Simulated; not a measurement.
# Ru2Si2Sm, PBE: a self-consistent calculation at fixed positions

Program: an electronic-structure code (development build), plane waves with its own PAW datasets. The cell is a known structure type with other elements put in, then strained and with its atoms displaced. It was generated, and needn't be a real material.

## Input

Lengths are in Å, energies in eV and positions fractional. Keys for the starting density, mixing and convergence are left out.

```yaml
crystal:
  lattice:
    - [-0.009516, 4.128472, 0.036181]
    - [4.064322, -0.009516, 0.022919]
    - [2.000301, 2.016695, -4.929327]
  atoms:
    - { symbol: Ru, position: [0.737293, 0.248238, 0.500724] }
    - { symbol: Ru, position: [0.248571, 0.763206, 0.500084] }
    - { symbol: Si, position: [0.370907, 0.384886, 0.247566] }
    - { symbol: Si, position: [0.617587, 0.614942, 0.766565] }
    - { symbol: Sm, position: [0.000559, 0.994945, 0.98947] }
kpoints:
  mp_grid: { grid: [5, 5, 4], shift: [0.0, 0.0, 0.5] }
magnetization:
  spin_polarized: false
scf:
  occupations: { method: fermi_dirac }
  lower_state_search: "off"
hamiltonian:
  pseudopotentials: { kind: paw }
  xc: pbe
basis:
  ecutwfc: 420
```

## Result

- Free energy: -21273.1192 eV per cell, -4254.6238 eV per atom (its zero depends on the PAW datasets)
- Energy extrapolated to zero smearing: -21272.7385 eV per cell
- Valence electrons: 56
- k-points at the start of the run: 50
- Spin: not polarised

Electrons near each atom are the smooth valence density's integral over a sphere (radii in Å: Ru 1.40, Si 1.40, Sm 1.40). The spheres may overlap, only waves up to 11 Å⁻¹ are summed, and the values aren't ionic charges.

| Atom | Electrons |
|---|---|
| Ru 1 | 15.40 |
| Ru 2 | 15.40 |
| Si 3 | 3.98 |
| Si 4 | 3.90 |
| Sm 5 | 13.73 |

Long-wave Fourier components of the smooth valence density, as its integral over the cell times exp(-iG·r), in electrons:

| h k l | d, Å | Re | Im |
|---|---|---|---|
| 0 0 1 | 4.958 | -13.8 | 0.87 |
| 1 0 0 | 3.835 | 7.15 | -0.17 |
| 1 0 1 | 3.788 | 8.60 | 0.72 |
| 0 1 0 | 3.775 | 8.88 | 0.30 |
| 0 1 1 | 3.746 | 6.86 | 1.18 |
| 1 -1 0 | 2.903 | -8.37 | -1.75 |
| 1 1 1 | 2.889 | -8.38 | 0.66 |
| 1 0 -1 | 2.602 | 8.90 | -0.41 |
| 0 1 -1 | 2.579 | 7.30 | -0.18 |
| 1 0 2 | 2.558 | 7.46 | 0.87 |
| 0 1 2 | 2.550 | 8.63 | 1.08 |
| 1 1 0 | 2.518 | 23.1 | 0.35 |
| 1 -1 -1 | 2.510 | 22.9 | 0.62 |
| 1 -1 1 | 2.501 | 22.9 | 1.45 |

This state isn't known to be the ground state.
